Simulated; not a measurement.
# VO2, a composed functional: a self-consistent calculation at fixed positions

Program: an electronic-structure code (development build), plane waves with its own PAW datasets. The cell is a known structure type with other elements put in, then strained and with its atoms displaced. It was generated, and needn't be a real material.

## Input

Lengths are in Å, energies in eV and positions fractional. Keys for the starting density, mixing and convergence are left out.

```yaml
crystal:
  lattice:
    - [-0.030704, 2.435835, 2.434309]
    - [2.509462, -0.034412, 2.438017]
    - [2.538694, 2.468775, -0.063644]
  atoms:
    - { symbol: V, position: [0.981831, 0.969507, 0.036447], spin: 2.0 }
    - { symbol: O, position: [0.287327, 0.2875, 0.20463] }
    - { symbol: O, position: [0.793316, 0.764734, 0.698827] }
kpoints:
  mp_grid: { grid: [6, 6, 6], shift: [0, 0, 0] }
magnetization:
  spin_polarized: true
scf:
  occupations: { method: fermi_dirac }
hamiltonian:
  pseudopotentials: { kind: paw }
  xc: { preset: r2scan0, exx: 0.222 }
basis:
  ecutwfc: 500
```

## Result

- Free energy: -4052.7994 eV per cell, -1350.9331 eV per atom (its zero depends on the PAW datasets)
- Energy extrapolated to zero smearing: -4052.7994 eV per cell
- Valence electrons: 25
- k-points at the start of the run: 112
- Spin: collinear
- Total spin moment of the cell: about 1.0 μB

Electrons near each atom are the smooth valence density's integral over a sphere (radii in Å: V 1.40, O 0.95). The spheres may overlap, only waves up to 11 Å⁻¹ are summed, and the values aren't ionic charges. The spin moments are the program's own, from other spheres that don't overlap.

| Atom | Electrons | Spin moment, μB |
|---|---|---|
| V 1 | 12.24 | 0.96 |
| O 2 | 5.71 | -0.11 |
| O 3 | 5.71 | -0.10 |

Long-wave Fourier components of the smooth valence density, as its integral over the cell times exp(-iG·r), in electrons:

| h k l | d, Å | Re | Im |
|---|---|---|---|
| 0 0 1 | 2.926 | 7.55 | -1.82 |
| 0 1 0 | 2.881 | 7.08 | 1.58 |
| 1 0 0 | 2.873 | 7.93 | 0.83 |
| 1 1 1 | 2.827 | 8.33 | 0.52 |
| 0 1 1 | 2.539 | -0.69 | -1.39 |
| 1 0 1 | 2.469 | -0.90 | -1.20 |
| 1 1 0 | 2.467 | -0.49 | 5.31 |
| 1 0 -1 | 1.791 | 8.99 | -1.02 |
| 1 -1 0 | 1.771 | 9.80 | -0.82 |
| 0 1 -1 | 1.769 | 8.75 | -0.29 |
| 1 1 2 | 1.769 | 9.68 | 0.19 |
| 1 2 1 | 1.748 | 9.27 | -0.06 |
| 2 1 1 | 1.722 | 8.87 | -0.82 |
| 0 1 2 | 1.537 | 4.20 | -0.86 |

This state isn't known to be the ground state. A hybrid can settle in a wrong state on a partly filled d or f shell, so these values are doubtful.
